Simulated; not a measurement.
# Cs2Ni2Br6, a composed functional: a self-consistent calculation at fixed positions

Program: an electronic-structure code (development build), plane waves with its own PAW datasets. The cell is a slab in vacuum. It was generated, and needn't be a real material. It carries a charge of +2 e.

## Input

Lengths are in Å, energies in eV and positions fractional. Keys for the starting density, mixing and convergence are left out.

```yaml
crystal:
  lattice:
    - [7.41431, 0.0, 0.0]
    - [-3.738122, -6.532501, 0.0]
    - [0.0, 0.0, 17.43993]
  atoms:
    - { symbol: Cs, position: [0.663711, 0.33032, 0.041626], spin: 0.0 }
    - { symbol: Cs, position: [0.317077, 0.629817, 0.22632], spin: 0.0 }
    - { symbol: Ni, position: [0.009838, 0.996342, 0.136072], spin: 2.0 }
    - { symbol: Ni, position: [0.982516, 0.974049, 0.31588], spin: -2.0 }
    - { symbol: Br, position: [0.318854, 0.149809, 0.217114], spin: 0.0 }
    - { symbol: Br, position: [0.152052, 0.844939, 0.045252], spin: 0.0 }
    - { symbol: Br, position: [0.848413, 0.67046, 0.217507], spin: 0.0 }
    - { symbol: Br, position: [0.703433, 0.844249, 0.04485], spin: 0.0 }
    - { symbol: Br, position: [0.844092, 0.140869, 0.225812], spin: 0.0 }
    - { symbol: Br, position: [0.1637, 0.316587, 0.045255], spin: 0.0 }
kpoints:
  mp_grid: { grid: [3, 3, 1], shift: [0.0, 0.0, 0.0] }
magnetization:
  spin_polarized: true
scf:
  occupations: { method: fermi_dirac }
hamiltonian:
  pseudopotentials: { kind: paw }
  xc: { exchange: r2scan, correlation: pbesol }
total_charge: 2
basis:
  ecutwfc: 500
```

## Result

- Free energy: -39888.0289 eV per cell, -3988.8029 eV per atom (its zero depends on the PAW datasets)
- Energy extrapolated to zero smearing: -39887.9370 eV per cell
- Valence electrons: 94
- k-points at the start of the run: 5
- Spin: collinear
- Total spin moment of the cell: about -1.9 μB

Electrons near each atom are the smooth valence density's integral over a sphere (radii in Å: Cs 1.40, Ni 1.38, Br 1.40). The spheres may overlap, only waves up to 11 Å⁻¹ are summed, and the values aren't ionic charges. The spin moments are the program's own, from other spheres that don't overlap.

| Atom | Electrons | Spin moment, μB |
|---|---|---|
| Cs 1 | 6.67 | 0.00 |
| Cs 2 | 6.67 | 0.00 |
| Ni 3 | 17.22 | 1.08 |
| Ni 4 | 16.60 | -1.62 |
| Br 5 | 6.06 | -0.07 |
| Br 6 | 5.92 | -0.24 |
| Br 7 | 6.07 | -0.04 |
| Br 8 | 5.90 | -0.28 |
| Br 9 | 6.08 | -0.06 |
| Br 10 | 5.91 | -0.25 |

Long-wave Fourier components of the smooth valence density, as the integral over the cell of the density times exp(-iG·r), in electrons:

| h k l | d, Å | Re | Im |
|---|---|---|---|
| 0 0 1 | 17.440 | 37.3 | -65.4 |
| 0 0 2 | 8.720 | -16.6 | -28.2 |
| 0 1 0 | 6.532 | 33.3 | 2.21 |
| 1 -1 0 | 6.461 | 35.5 | -2.81 |
| 1 0 0 | 6.435 | 35.4 | 0.50 |
| 0 1 1 | 6.117 | 8.46 | -29.2 |
| 0 1 -1 | 6.117 | 2.17 | 24.9 |
| 1 -1 1 | 6.059 | 5.56 | -31.5 |
| 1 -1 -1 | 6.059 | 7.13 | 25.9 |
| 1 0 1 | 6.037 | 5.21 | -29.0 |
| 1 0 -1 | 6.037 | 6.41 | 28.7 |
| 0 0 3 | 5.813 | 4.82 | -0.70 |
| 0 1 2 | 5.228 | -13.9 | -8.82 |
| 0 1 -2 | 5.228 | -10.2 | 1.27 |

This state isn't known to be the ground state.
